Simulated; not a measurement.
# Tm4Pb2Pd4, r2SCAN: a self-consistent calculation at fixed positions

Program: an electronic-structure code (development build), plane waves with its own PAW datasets. The cell is strained, with displaced atoms. It was generated, and needn't be a real material.

## Input

Lengths are in Å, energies in eV and positions fractional. Keys for the starting density, mixing and convergence are left out.

```yaml
crystal:
  lattice:
    - [7.354536, -0.03575, -0.059979]
    - [-0.03575, 7.332788, -0.015972]
    - [-0.027957, -0.007445, 3.700845]
  atoms:
    - { symbol: Tm, position: [0.171704, 0.671271, 0.50496] }
    - { symbol: Tm, position: [0.32698, 0.178123, 0.510064] }
    - { symbol: Tm, position: [0.828884, 0.335776, 0.500693] }
    - { symbol: Tm, position: [0.676601, 0.820923, 0.491145] }
    - { symbol: Pb, position: [0.011935, 0.995789, 0.999771] }
    - { symbol: Pb, position: [0.500074, 0.50648, 0.995541] }
    - { symbol: Pd, position: [0.369435, 0.870515, 0.998991] }
    - { symbol: Pd, position: [0.122789, 0.359114, 0.006513] }
    - { symbol: Pd, position: [0.631295, 0.128257, 0.000344] }
    - { symbol: Pd, position: [0.873319, 0.633142, 0.993796] }
kpoints:
  mp_grid: { grid: [3, 3, 5], shift: [0.0, 0.0, 0.0] }
magnetization:
  spin_polarized: false
scf:
  occupations: { method: fermi_dirac }
  lower_state_search: standard
hamiltonian:
  pseudopotentials: { kind: paw }
  xc: r2scan
basis:
  ecutwfc: 500
```

## Result

- Free energy: -103479.8285 eV per cell, -10347.9828 eV per atom (its zero depends on the PAW datasets)
- Energy extrapolated to zero smearing: -103479.2177 eV per cell
- Valence electrons: 192
- k-points at the start of the run: 23
- Spin: not polarised

Electrons near each atom are the smooth valence density's integral over a sphere (radii in Å: Tm 1.40, Pb 1.40, Pd 1.40). The spheres may overlap, only waves up to 11 Å⁻¹ are summed, and the values aren't ionic charges.

| Atom | Electrons |
|---|---|
| Tm 1 | 21.05 |
| Tm 2 | 21.06 |
| Tm 3 | 21.05 |
| Tm 4 | 21.05 |
| Pb 5 | 12.24 |
| Pb 6 | 12.24 |
| Pd 7 | 17.54 |
| Pd 8 | 17.56 |
| Pd 9 | 17.48 |
| Pd 10 | 17.56 |

Long-wave Fourier components of the smooth valence density, as its integral over the cell times exp(-iG·r), in electrons:

| h k l | d, Å | Re | Im |
|---|---|---|---|
| 1 0 0 | 7.354 | 1.69 | -0.40 |
| 0 1 0 | 7.332 | -1.29 | 0.91 |
| 1 -1 0 | 5.218 | -22.2 | -1.67 |
| 1 1 0 | 5.167 | -25.3 | -2.29 |
| 0 0 1 | 3.700 | 2.03 | 1.06 |
| 2 0 0 | 3.677 | -23.7 | -0.83 |
| 0 2 0 | 3.666 | -27.0 | 0.19 |
| 1 0 -1 | 3.327 | -1.52 | -0.43 |
| 0 1 -1 | 3.309 | 2.48 | 0.22 |
| 2 -1 0 | 3.300 | -12.1 | -1.36 |
| 0 1 1 | 3.298 | 3.54 | -0.60 |
| 1 -2 0 | 3.294 | 11.9 | -0.64 |
| 1 0 1 | 3.285 | 1.53 | -0.58 |
| 2 1 0 | 3.274 | 10.5 | -2.76 |

This state isn't known to be the ground state.
